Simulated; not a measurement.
# Fe2Cl2Br2, r2SCAN +U: a self-consistent calculation at fixed positions

Program: an electronic-structure code (development build), plane waves with its own PAW datasets. The cell is a known structure type with other elements put in, at an estimated volume. It was generated, and needn't be a real material.

## Input

Lengths are in Å, energies in eV and positions fractional. Keys for the starting density, mixing and convergence are left out.

```yaml
crystal:
  lattice:
    - [4.394193, 0.0, 0.0]
    - [0.0, 9.203394, 0.0]
    - [0.0, 0.0, 3.838526]
  atoms:
    - { symbol: Fe, position: [0.25, 0.11568, 0.75], spin: 4.0 }
    - { symbol: Fe, position: [0.75, 0.88432, 0.25], spin: -4.0 }
    - { symbol: Cl, position: [0.25, 0.33003, 0.25], spin: 0.0 }
    - { symbol: Cl, position: [0.75, 0.66997, 0.75], spin: 0.0 }
    - { symbol: Br, position: [0.25, 0.95168, 0.25], spin: 0.0 }
    - { symbol: Br, position: [0.75, 0.04832, 0.75], spin: 0.0 }
kpoints:
  mp_grid: { grid: [4, 2, 5], shift: [0.5, 0.5, 0.0] }
magnetization:
  spin_polarized: true
scf:
  occupations: { method: fermi_dirac, width: 0.1233 }
hamiltonian:
  pseudopotentials: { kind: paw }
  xc: r2scan
  hubbard:
    projectors: all-electron-ortho-atomic
    sites:
      - { species: Fe, l: d, u_eff: 4.55 }
      - { species: Cl, l: p, u_eff: 0.0 }
    v: [{ species: [Fe, Cl], l: [d, p], v: 1.37, r_cut: 3.303 }]
basis:
  ecutwfc: 500
```

## Result

- Free energy: -16723.5733 eV per cell, -2787.2622 eV per atom (its zero depends on the PAW datasets)
- Energy extrapolated to zero smearing: -16723.5732 eV per cell
- Valence electrons: 60
- k-points at the start of the run: 6
- Spin: collinear
- Total spin moment of the cell: about 0.0 μB

Electrons near each atom are the smooth valence density's integral over a sphere (radii in Å: Fe 1.40, Cl 1.28, Br 1.40). The spheres may overlap, only waves up to 11 Å⁻¹ are summed, and the values aren't ionic charges. The spin moments are the program's own, from other spheres that don't overlap.

| Atom | Electrons | Spin moment, μB |
|---|---|---|
| Fe 1 | 15.45 | 3.45 |
| Fe 2 | 15.45 | -3.45 |
| Cl 3 | 6.11 | 0.13 |
| Cl 4 | 6.11 | -0.13 |
| Br 5 | 6.60 | 0.02 |
| Br 6 | 6.60 | -0.02 |

Long-wave Fourier components of the smooth valence density, as its integral over the cell times exp(-iG·r), in electrons:

| h k l | d, Å | Re | Im |
|---|---|---|---|
| 0 1 0 | 9.203 | 28.3 | 0.00 |
| 0 2 0 | 4.602 | 5.32 | 0.00 |
| 1 1 0 | 3.965 | -22.8 | 0.00 |
| 1 -1 0 | 3.965 | 22.8 | 0.00 |
| 0 1 1 | 3.543 | 10.7 | 0.00 |
| 0 1 -1 | 3.543 | -10.7 | 0.00 |
| 1 2 0 | 3.178 | -13.3 | 0.00 |
| 1 -2 0 | 3.178 | 13.3 | 0.00 |
| 0 3 0 | 3.068 | -2.10 | 0.00 |
| 0 2 1 | 2.948 | 31.1 | 0.00 |
| 0 2 -1 | 2.948 | -31.1 | 0.00 |
| 1 0 1 | 2.891 | 10.1 | 0.00 |
| 1 0 -1 | 2.891 | -10.1 | 0.00 |
| 1 1 1 | 2.758 | 14.3 | 0.00 |

This state isn't known to be the ground state.
